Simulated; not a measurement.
# Ga6La2Pd3, r2SCAN +U: a self-consistent calculation at fixed positions

Program: an electronic-structure code (development build), plane waves with its own PAW datasets. The cell is a crystal's, with a point defect. It was generated, and needn't be a real material.

## Input

Lengths are in Å, energies in eV and positions fractional. Keys for the starting density, mixing and convergence are left out.

```yaml
crystal:
  lattice:
    - [5.643687, -0.048555, 0.048981]
    - [-2.863894, 4.780554, -0.055512]
    - [0.076942, -0.056271, 8.547324]
  atoms:
    - { symbol: Ga, position: [0.495292, 0.988365, 0.258555] }
    - { symbol: Ga, position: [0.506855, 0.988714, 0.746195] }
    - { symbol: Ga, position: [0.496982, 0.498615, 0.25888] }
    - { symbol: Ga, position: [0.479146, 0.472672, 0.742638] }
    - { symbol: Ga, position: [0.989501, 0.486645, 0.246748] }
    - { symbol: Ga, position: [0.996595, 0.481229, 0.75027] }
    - { symbol: La, position: [0.986925, 0.994273, 0.00441] }
    - { symbol: La, position: [0.006867, 0.01408, 0.502738] }
    - { symbol: Pd, position: [0.321421, 0.668564, 0.497252] }
    - { symbol: Pd, position: [0.685349, 0.342004, 0.008116] }
    - { symbol: Pd, position: [0.666154, 0.345578, 0.501415] }
kpoints:
  mp_grid: { grid: [4, 4, 2], shift: [0.5, 0.0, 0.0] }
magnetization:
  spin_polarized: false
scf:
  occupations: { method: fermi_dirac }
  lower_state_search: "off"
hamiltonian:
  pseudopotentials: { kind: paw }
  xc: r2scan
  hubbard:
    projectors: all-electron-ortho-atomic
    sites: [{ species: Pd, l: d, u_eff: 0.53 }]
basis:
  ecutwfc: 500
```

## Result

- Free energy: -56235.2375 eV per cell, -5112.2943 eV per atom (its zero depends on the PAW datasets)
- Energy extrapolated to zero smearing: -56235.1316 eV per cell
- Valence electrons: 154
- k-points at the start of the run: 16
- Spin: not polarised

Electrons near each atom are the smooth valence density's integral over a sphere (radii in Å: Ga 1.40, La 1.40, Pd 1.40). The spheres may overlap, only waves up to 11 Å⁻¹ are summed, and the values aren't ionic charges.

| Atom | Electrons |
|---|---|
| Ga 1 | 12.06 |
| Ga 2 | 12.02 |
| Ga 3 | 12.03 |
| Ga 4 | 12.00 |
| Ga 5 | 12.06 |
| Ga 6 | 12.03 |
| La 7 | 8.07 |
| La 8 | 8.14 |
| Pd 9 | 17.48 |
| Pd 10 | 17.39 |
| Pd 11 | 17.49 |

Eigenvalues of the Hubbard occupation matrices (for one spin):

- Pd 9 4d: 0.91 0.92 0.94 0.94 0.95
- Pd 10 4d: 0.90 0.91 0.94 0.94 0.95
- Pd 11 4d: 0.90 0.91 0.94 0.95 0.95

Long-wave Fourier components of the smooth valence density, as its integral over the cell times exp(-iG·r), in electrons:

| h k l | d, Å | Re | Im |
|---|---|---|---|
| 0 0 1 | 8.546 | -18.9 | -1.09 |
| 1 -1 0 | 4.890 | -31.5 | -10.5 |
| 1 0 0 | 4.816 | -28.2 | 13.0 |
| 0 1 0 | 4.755 | -32.1 | -14.9 |
| 1 -1 1 | 4.285 | 4.58 | -10.3 |
| 0 0 2 | 4.273 | -7.79 | -1.37 |
| 1 0 1 | 4.211 | 11.1 | 14.9 |
| 1 -1 -1 | 4.205 | 7.20 | -11.2 |
| 1 0 -1 | 4.181 | 8.58 | 14.1 |
| 0 1 -1 | 4.178 | 5.42 | -12.4 |
| 0 1 1 | 4.133 | 9.03 | -11.2 |
| 1 -1 2 | 3.253 | 6.89 | -13.1 |
| 1 0 2 | 3.210 | 12.7 | 10.3 |
| 0 1 -2 | 3.199 | 9.43 | -8.53 |

This state isn't known to be the ground state.
